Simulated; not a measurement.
# B8Ho4, r2SCAN: a self-consistent calculation at fixed positions

Program: an electronic-structure code (development build), plane waves with its own PAW datasets. The cell is a known structure type with other elements put in, then strained and with its atoms displaced. It was generated, and needn't be a real material.

## Input

Lengths are in Å, energies in eV and positions fractional. Keys for the starting density, mixing and convergence are left out.

```yaml
crystal:
  lattice:
    - [0.040051, 7.176112, -0.01328]
    - [3.597486, 0.020025, -0.004254]
    - [1.79574, -1.773074, -5.949714]
  atoms:
    - { symbol: B, position: [0.301529, 0.407185, 0.166541] }
    - { symbol: B, position: [0.810979, 0.411345, 0.173708] }
    - { symbol: B, position: [0.926556, 0.672821, 0.67421] }
    - { symbol: B, position: [0.41775, 0.657546, 0.683692] }
    - { symbol: B, position: [0.827924, 0.816066, 0.331364] }
    - { symbol: B, position: [0.319018, 0.832236, 0.325146] }
    - { symbol: B, position: [0.190246, 0.546809, 0.839179] }
    - { symbol: B, position: [0.7073, 0.592406, 0.832122] }
    - { symbol: Ho, position: [0.001908, 0.015856, 0.992657], spin: 4.0 }
    - { symbol: Ho, position: [0.505146, 0.994418, 0.019269], spin: 4.0 }
    - { symbol: Ho, position: [0.628567, 0.24364, 0.516635], spin: 4.0 }
    - { symbol: Ho, position: [0.131802, 0.270711, 0.509481], spin: 4.0 }
kpoints:
  mp_grid: { grid: [3, 5, 3], shift: [0.0, 0.5, 0.5] }
magnetization:
  spin_polarized: true
scf:
  occupations: { method: fermi_dirac }
hamiltonian:
  pseudopotentials: { kind: paw }
  xc: r2scan
basis:
  ecutwfc: 500
```

## Result

- Free energy: -46585.0814 eV per cell, -3882.0901 eV per atom (its zero depends on the PAW datasets)
- Energy extrapolated to zero smearing: -46585.0072 eV per cell
- Valence electrons: 108
- k-points at the start of the run: 23
- Spin: collinear
- Total spin moment of the cell: about 16.3 μB

Electrons near each atom are the smooth valence density's integral over a sphere (radii in Å: B 1.15, Ho 1.40). The spheres may overlap, only waves up to 11 Å⁻¹ are summed, and the values aren't ionic charges. The spin moments are the program's own, from other spheres that don't overlap.

| Atom | Electrons | Spin moment, μB |
|---|---|---|
| B 1 | 2.78 | -0.01 |
| B 2 | 2.73 | -0.01 |
| B 3 | 2.83 | -0.01 |
| B 4 | 2.68 | -0.01 |
| B 5 | 2.73 | -0.01 |
| B 6 | 2.72 | 0.00 |
| B 7 | 2.86 | -0.01 |
| B 8 | 2.76 | -0.02 |
| Ho 9 | 19.01 | 3.99 |
| Ho 10 | 18.96 | 4.00 |
| Ho 11 | 18.93 | 4.00 |
| Ho 12 | 18.96 | 4.01 |

Long-wave Fourier components of the smooth valence density, as the integral over the cell of the density times exp(-iG·r), in electrons:

| h k l | d, Å | Re | Im |
|---|---|---|---|
| 1 0 0 | 6.877 | 0.35 | -0.03 |
| 0 0 1 | 5.951 | 0.44 | 1.65 |
| 1 0 -1 | 5.312 | 0.85 | -1.94 |
| 1 0 1 | 3.974 | -0.23 | 2.54 |
| 0 1 1 | 3.446 | 27.5 | 21.2 |
| 0 1 0 | 3.441 | 21.9 | -24.7 |
| 2 0 0 | 3.439 | 22.1 | -25.0 |
| 2 0 -1 | 3.432 | 22.9 | 23.3 |
| 1 1 0 | 3.199 | -2.54 | 0.64 |
| 1 -1 -1 | 3.173 | 1.56 | -1.03 |
| 1 0 -2 | 3.069 | -0.58 | -5.55 |
| 1 1 1 | 2.996 | 0.62 | -1.13 |
| 0 0 2 | 2.975 | 46.3 | -6.08 |
| 1 -1 0 | 2.969 | -1.22 | 3.47 |

This state isn't known to be the ground state. An open f shell has many self-consistent states, and a run often ends in a higher one.
